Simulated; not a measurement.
# Pr4Ag8Si8, a composed functional: a self-consistent calculation at fixed positions

Program: an electronic-structure code (development build), plane waves with its own PAW datasets. The cell is disordered. It was generated, and needn't be a real material.

## Input

Lengths are in Å, energies in eV and positions fractional. Keys for the starting density, mixing and convergence are left out.

```yaml
crystal:
  lattice:
    - [6.637964, 0.509888, -0.486061]
    - [-0.922939, 7.341658, 0.320691]
    - [0.521368, 0.391089, 7.833273]
  atoms:
    - { symbol: Pr, position: [0.599121, 0.749354, 0.830248] }
    - { symbol: Pr, position: [0.850403, 0.51127, 0.141947] }
    - { symbol: Pr, position: [0.321712, 0.868602, 0.196987] }
    - { symbol: Pr, position: [0.978942, 0.424882, 0.55304] }
    - { symbol: Ag, position: [0.374663, 0.484004, 0.186645] }
    - { symbol: Ag, position: [0.990912, 0.019456, 0.754476] }
    - { symbol: Ag, position: [0.918165, 0.1459, 0.046378] }
    - { symbol: Ag, position: [0.248798, 0.761409, 0.571765] }
    - { symbol: Ag, position: [0.110283, 0.080096, 0.435812] }
    - { symbol: Ag, position: [0.405679, 0.218891, 0.616061] }
    - { symbol: Ag, position: [0.18032, 0.470139, 0.886197] }
    - { symbol: Ag, position: [0.865555, 0.870093, 0.268597] }
    - { symbol: Si, position: [0.584135, 0.846908, 0.469338] }
    - { symbol: Si, position: [0.705113, 0.194583, 0.791662] }
    - { symbol: Si, position: [0.282985, 0.207439, 0.05274] }
    - { symbol: Si, position: [0.19249, 0.793119, 0.876735] }
    - { symbol: Si, position: [0.754584, 0.100372, 0.52795] }
    - { symbol: Si, position: [0.581726, 0.26326, 0.333967] }
    - { symbol: Si, position: [0.540553, 0.380897, 0.937218] }
    - { symbol: Si, position: [0.88557, 0.781154, 0.57282] }
kpoints:
  mp_grid: { grid: [3, 3, 3], shift: [0.0, 0.5, 0.5] }
magnetization:
  spin_polarized: false
scf:
  occupations: { method: fermi_dirac, width: 0.021 }
  lower_state_search: "off"
hamiltonian:
  pseudopotentials: { kind: paw }
  xc: { exchange: { pbe: 0.27, b88: 0.73 }, correlation: pbe }
basis:
  ecutwfc: 420
```

## Result

- Free energy: -93736.6576 eV per cell, -4686.8329 eV per atom (its zero depends on the PAW datasets)
- Energy extrapolated to zero smearing: -93736.6076 eV per cell
- Valence electrons: 236
- k-points at the start of the run: 14
- Spin: not polarised

Electrons near each atom are the smooth valence density's integral over a sphere (radii in Å: Pr 1.40, Ag 1.40, Si 1.40). The spheres may overlap, only waves up to 11 Å⁻¹ are summed, and the values aren't ionic charges.

| Atom | Electrons |
|---|---|
| Pr 1 | 10.60 |
| Pr 2 | 10.56 |
| Pr 3 | 10.63 |
| Pr 4 | 10.58 |
| Ag 5 | 18.38 |
| Ag 6 | 18.59 |
| Ag 7 | 18.30 |
| Ag 8 | 18.43 |
| Ag 9 | 18.37 |
| Ag 10 | 18.22 |
| Ag 11 | 18.41 |
| Ag 12 | 18.39 |
| Si 13 | 3.90 |
| Si 14 | 3.90 |
| Si 15 | 3.71 |
| Si 16 | 3.63 |
| Si 17 | 4.16 |
| Si 18 | 3.49 |
| Si 19 | 3.87 |
| Si 20 | 3.94 |

Long-wave Fourier components of the smooth valence density, as its integral over the cell times exp(-iG·r), in electrons:

| h k l | d, Å | Re | Im |
|---|---|---|---|
| 0 0 1 | 7.832 | -6.01 | 1.32 |
| 0 1 0 | 7.370 | 17.4 | -6.17 |
| 1 0 0 | 6.666 | 35.1 | -30.8 |
| 0 1 1 | 5.608 | -18.1 | -2.36 |
| 0 1 -1 | 5.155 | -35.5 | -8.45 |
| 1 0 1 | 5.080 | 13.5 | 17.2 |
| 1 -1 0 | 5.075 | 30.1 | 22.2 |
| 1 0 -1 | 5.073 | -11.8 | 15.1 |
| 1 1 0 | 4.822 | 29.0 | 9.22 |
| 1 -1 -1 | 4.374 | 8.16 | 46.5 |
| 1 1 1 | 4.214 | 3.39 | -1.47 |
| 1 -1 1 | 4.153 | -0.56 | 21.4 |
| 1 1 -1 | 4.007 | 5.73 | 11.5 |
| 0 0 2 | 3.916 | -4.63 | -22.6 |

This state isn't known to be the ground state.
